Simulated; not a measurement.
# NiBaTb2O5, r2SCAN +U: a self-consistent calculation at fixed positions

Program: an electronic-structure code (development build), plane waves with its own PAW datasets. The cell is strained, with displaced atoms. It was generated, and needn't be a real material.

## Input

Lengths are in Å, energies in eV and positions fractional. Keys for the starting density, mixing and convergence are left out.

```yaml
crystal:
  lattice:
    - [0.048331, 5.995669, 0.096864]
    - [3.865544, 0.031524, -0.055942]
    - [2.04128, 2.918344, -5.855743]
  atoms:
    - { symbol: Ni, position: [0.512616, 0.491633, 0.998137] }
    - { symbol: Ba, position: [0.008747, 0.028758, 0.988627] }
    - { symbol: Tb, position: [0.699791, 0.185321, 0.584418] }
    - { symbol: Tb, position: [0.305157, 0.79566, 0.403717] }
    - { symbol: O, position: [0.079327, 0.308097, 0.349792] }
    - { symbol: O, position: [0.575483, 0.339642, 0.343509] }
    - { symbol: O, position: [0.926811, 0.6766, 0.652288] }
    - { symbol: O, position: [0.420474, 0.655911, 0.664106] }
    - { symbol: O, position: [0.487273, 0.975098, 0.994492] }
kpoints:
  mp_grid: { grid: [4, 5, 3], shift: [0.5, 0.0, 0.5] }
magnetization:
  spin_polarized: false
scf:
  occupations: { method: fermi_dirac, width: 0.0208 }
hamiltonian:
  pseudopotentials: { kind: paw }
  xc: r2scan
  hubbard:
    projectors: all-electron-ortho-atomic
    sites:
      - { species: Ni, l: d, u_eff: 4.4 }
      - { species: Tb, l: f, u_eff: 5.94 }
basis:
  ecutwfc: 500
```

## Result

- Free energy: -34562.8840 eV per cell, -3840.3204 eV per atom (its zero depends on the PAW datasets)
- Energy extrapolated to zero smearing: -34562.8840 eV per cell
- Valence electrons: 96
- k-points at the start of the run: 30
- Spin: not polarised

Electrons near each atom are the smooth valence density's integral over a sphere (radii in Å: Ni 1.38, Ba 1.40, Tb 1.40, O 0.95). The spheres may overlap, only waves up to 11 Å⁻¹ are summed, and the values aren't ionic charges.

| Atom | Electrons |
|---|---|
| Ni 1 | 17.49 |
| Ba 2 | 7.30 |
| Tb 3 | 17.05 |
| Tb 4 | 16.96 |
| O 5 | 5.68 |
| O 6 | 5.73 |
| O 7 | 5.66 |
| O 8 | 5.69 |
| O 9 | 5.74 |

Eigenvalues of the Hubbard occupation matrices (for one spin):

- Ni 1 3d: 0.29 0.99 0.99 0.99 1.00
- Tb 3 4f: 0.01 0.02 0.02 1.00 1.00 1.00 1.00
- Tb 4 4f: 0.01 0.02 0.02 1.00 1.00 1.00 1.00

Long-wave Fourier components of the smooth valence density, as its integral over the cell times exp(-iG·r), in electrons:

| h k l | d, Å | Re | Im |
|---|---|---|---|
| 0 0 1 | 5.872 | -10.8 | 0.10 |
| 1 0 0 | 5.410 | -25.1 | 0.28 |
| 1 0 1 | 5.269 | -22.7 | 0.53 |
| 0 1 1 | 3.703 | -8.77 | -0.09 |
| 0 1 0 | 3.639 | -5.88 | -0.56 |
| 1 0 -1 | 3.328 | 4.02 | -0.43 |
| 1 1 1 | 3.273 | -12.2 | -4.15 |
| 1 0 2 | 3.229 | 3.75 | 1.44 |
| 1 -1 0 | 3.223 | -9.93 | 0.81 |
| 2 0 1 | 2.996 | 25.7 | -0.68 |
| 0 0 2 | 2.936 | 23.7 | 2.01 |
| 1 -1 -1 | 2.877 | 30.3 | -2.75 |
| 1 1 2 | 2.867 | 32.3 | 0.94 |
| 1 1 0 | 2.850 | 30.1 | -1.36 |

This state isn't known to be the ground state.
